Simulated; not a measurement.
# S2KTi, a composed functional: a self-consistent calculation at fixed positions

Program: an electronic-structure code (development build), plane waves with its own PAW datasets. The cell is a known structure type with other elements put in, at an estimated volume. It was generated, and needn't be a real material.

## Input

Lengths are in Å, energies in eV and positions fractional. Keys for the starting density, mixing and convergence are left out.

```yaml
crystal:
  lattice:
    - [3.64948043, 0.0, 0.0]
    - [-1.82474072, 3.16054345, 0.0]
    - [0.0, -2.1070253, 7.11470158]
  atoms:
    - { symbol: S, position: [0.276, 0.552, 0.828] }
    - { symbol: S, position: [0.724, 0.448, 0.172] }
    - { symbol: K, position: [0.5, 0.0, 0.5] }
    - { symbol: Ti, position: [0.0, 0.0, 0.0], spin: 1.0 }
kpoints:
  mp_grid: { grid: [6, 6, 3], shift: [0, 0, 0] }
magnetization:
  spin_polarized: true
scf:
  occupations: { method: fermi_dirac }
hamiltonian:
  pseudopotentials: { kind: paw }
  xc:
    exchange: pbe
    correlation: pbe
    exx: { coeff: 0.361, omega: 0.319 }
basis:
  ecutwfc: 420
```

## Result

- Free energy: -5849.6206 eV per cell, -1462.4052 eV per atom (its zero depends on the PAW datasets)
- Energy extrapolated to zero smearing: -5849.6206 eV per cell
- Valence electrons: 33
- k-points at the start of the run: 34
- Spin: collinear
- Total spin moment of the cell: about 1.0 μB

Electrons near each atom are the smooth valence density's integral over a sphere (radii in Å: S 1.32, K 1.40, Ti 1.40). The spheres may overlap, only waves up to 11 Å⁻¹ are summed, and the values aren't ionic charges. The spin moments are the program's own, from other spheres that don't overlap.

| Atom | Electrons | Spin moment, μB |
|---|---|---|
| S 1 | 5.56 | -0.01 |
| S 2 | 5.56 | -0.01 |
| K 3 | 7.87 | 0.00 |
| Ti 4 | 11.01 | 0.80 |

Long-wave Fourier components of the smooth valence density, as its integral over the cell times exp(-iG·r), in electrons:

| h k l | d, Å | Re | Im |
|---|---|---|---|
| 0 0 1 | 7.115 | 7.85 | 0.00 |
| 0 0 2 | 3.557 | 9.86 | 0.00 |
| 0 1 -1 | 3.127 | 1.30 | 0.00 |
| 1 0 0 | 3.127 | 1.30 | 0.00 |
| 1 -1 0 | 3.127 | 1.30 | 0.00 |
| 0 1 0 | 3.030 | 7.18 | 0.00 |
| 1 0 -1 | 3.030 | 7.18 | 0.00 |
| 1 -1 1 | 3.030 | 7.18 | 0.00 |
| 0 1 -2 | 2.719 | 14.8 | 0.00 |
| 1 0 1 | 2.719 | 14.8 | 0.00 |
| 1 -1 -1 | 2.719 | 14.8 | 0.00 |
| 0 1 1 | 2.540 | -0.76 | 0.00 |
| 1 -1 2 | 2.540 | -0.76 | 0.00 |
| 1 0 -2 | 2.540 | -0.76 | 0.00 |

This state isn't known to be the ground state.
